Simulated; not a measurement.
# SnS4, PBE: a self-consistent calculation at fixed positions

Program: an electronic-structure code (development build), plane waves with its own PAW datasets. The system is an isolated atom, molecule or cluster in a periodic box.

## Input

Lengths are in Å, energies in eV and positions fractional. Keys for the starting density, mixing and convergence are left out.

```yaml
crystal:
  lattice:
    - [11.463865, 0.0, 0.0]
    - [0.0, 11.468681, 0.0]
    - [0.0, 0.0, 11.155229]
  atoms:
    - { symbol: Sn, position: [0.475894696, 0.522322189, 0.530994264], spin: 2.37 }
    - { symbol: S, position: [0.502785632, 0.374917494, 0.62574642], spin: 2.37 }
    - { symbol: S, position: [0.625793231, 0.595453619, 0.486526995], spin: 2.37 }
    - { symbol: S, position: [0.374206769, 0.625082506, 0.621343042], spin: 2.37 }
    - { symbol: S, position: [0.39489041, 0.48271677, 0.37425358], spin: 2.37 }
kpoints:
  mp_grid: { grid: [1, 1, 1], shift: [0.0, 0.0, 0.0] }
magnetization:
  spin_polarized: true
scf:
  occupations: { method: fermi_dirac }
  lower_state_search: "off"
hamiltonian:
  pseudopotentials: { kind: paw }
  xc: pbe
basis:
  ecutwfc: 420
total_charge: -1
```

## Result

- Free energy: -9624.8306 eV per cell, -1924.9661 eV per atom (its zero depends on the PAW datasets)
- Valence electrons: 39
- Spin: collinear
- Total spin moment of the cell: about 3.0 μB

Electrons near each atom are the smooth valence density's integral over a sphere (radii in Å: Sn 1.40, S 1.32). The spheres may overlap, only waves up to 11 Å⁻¹ are summed, and the values aren't ionic charges. The spin moments are the program's own, from other spheres that don't overlap.

| Atom | Electrons | Spin moment, μB |
|---|---|---|
| Sn 1 | 14.26 | 0.01 |
| S 2 | 5.51 | 0.34 |
| S 3 | 5.59 | 0.32 |
| S 4 | 5.67 | 0.30 |
| S 5 | 5.48 | 0.38 |

Long-wave Fourier components of the smooth valence density, as its integral over the cell times exp(-iG·r), in electrons:

| h k l | d, Å | Re | Im |
|---|---|---|---|
| 0 1 0 | 11.469 | -32.1 | 4.53 |
| 1 0 0 | 11.464 | -31.8 | -5.50 |
| 0 0 1 | 11.155 | -31.2 | 6.11 |
| 1 1 0 | 8.108 | 27.0 | 2.44 |
| 1 -1 0 | 8.108 | 25.9 | 6.99 |
| 0 1 1 | 7.997 | 25.7 | -8.06 |
| 0 1 -1 | 7.997 | 26.5 | -0.93 |
| 1 0 1 | 7.995 | 26.7 | -2.52 |
| 1 0 -1 | 7.995 | 24.8 | 8.65 |
| 1 1 1 | 6.559 | -22.1 | 5.73 |
| 1 1 -1 | 6.559 | -21.1 | -5.97 |
| 1 -1 1 | 6.559 | -21.7 | -4.27 |
| 1 -1 -1 | 6.559 | -22.2 | -6.55 |
| 0 2 0 | 5.734 | 17.6 | -6.72 |

This state isn't known to be the ground state.
